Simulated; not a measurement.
# NaLaO2, a composed functional: a self-consistent calculation at fixed positions

Program: an electronic-structure code (development build), plane waves with its own PAW datasets. The cell is a known structure type with other elements put in, at an estimated volume. It was generated, and needn't be a real material.

## Input

Lengths are in Å, energies in eV and positions fractional. Keys for the starting density, mixing and convergence are left out.

```yaml
crystal:
  lattice:
    - [1.770531, 3.066646, 0.0]
    - [-1.770531, 3.066646, 0.0]
    - [-1.770531, 1.022212, 5.787892]
  atoms:
    - { symbol: Na, position: [0.5, 0.0, 0.5] }
    - { symbol: La, position: [0.0, 0.0, 0.0] }
    - { symbol: O, position: [0.264, 0.472, 0.792] }
    - { symbol: O, position: [0.736, 0.528, 0.208] }
kpoints:
  mp_grid: { grid: [6, 6, 3], shift: [0.0, 0.0, 0.0] }
magnetization:
  spin_polarized: false
scf:
  occupations: { method: fermi_dirac }
  lower_state_search: "off"
hamiltonian:
  pseudopotentials: { kind: paw }
  xc: { exchange: r2scan, correlation: pbe }
basis:
  ecutwfc: 500
```

## Result

- Free energy: -8895.8533 eV per cell, -2223.9633 eV per atom (its zero depends on the PAW datasets)
- Energy extrapolated to zero smearing: -8895.8533 eV per cell
- Valence electrons: 32
- k-points at the start of the run: 34
- Spin: not polarised

Electrons near each atom are the smooth valence density's integral over a sphere (radii in Å: Na 1.40, La 1.40, O 0.95). The spheres may overlap, only waves up to 11 Å⁻¹ are summed, and the values aren't ionic charges.

| Atom | Electrons |
|---|---|
| Na 1 | 8.24 |
| La 2 | 8.42 |
| O 3 | 5.73 |
| O 4 | 5.73 |

Long-wave Fourier components of the smooth valence density, as its integral over the cell times exp(-iG·r), in electrons:

| h k l | d, Å | Re | Im |
|---|---|---|---|
| 0 0 1 | 5.788 | 3.01 | 0.00 |
| 1 0 0 | 3.020 | -3.40 | 0.00 |
| 1 1 0 | 3.020 | -3.40 | 0.00 |
| 0 1 1 | 3.020 | -3.40 | 0.00 |
| 0 0 2 | 2.894 | 2.63 | 0.00 |
| 1 0 -1 | 2.892 | 1.51 | 0.00 |
| 1 1 1 | 2.892 | 1.51 | 0.00 |
| 0 1 0 | 2.892 | 1.51 | 0.00 |
| 1 0 1 | 2.505 | 16.6 | 0.00 |
| 1 1 -1 | 2.505 | 16.6 | 0.00 |
| 0 1 2 | 2.505 | 16.6 | 0.00 |
| 0 1 -1 | 2.299 | -6.68 | 0.00 |
| 1 0 -2 | 2.299 | -6.68 | 0.00 |
| 1 1 2 | 2.299 | -6.68 | 0.00 |

This state isn't known to be the ground state.
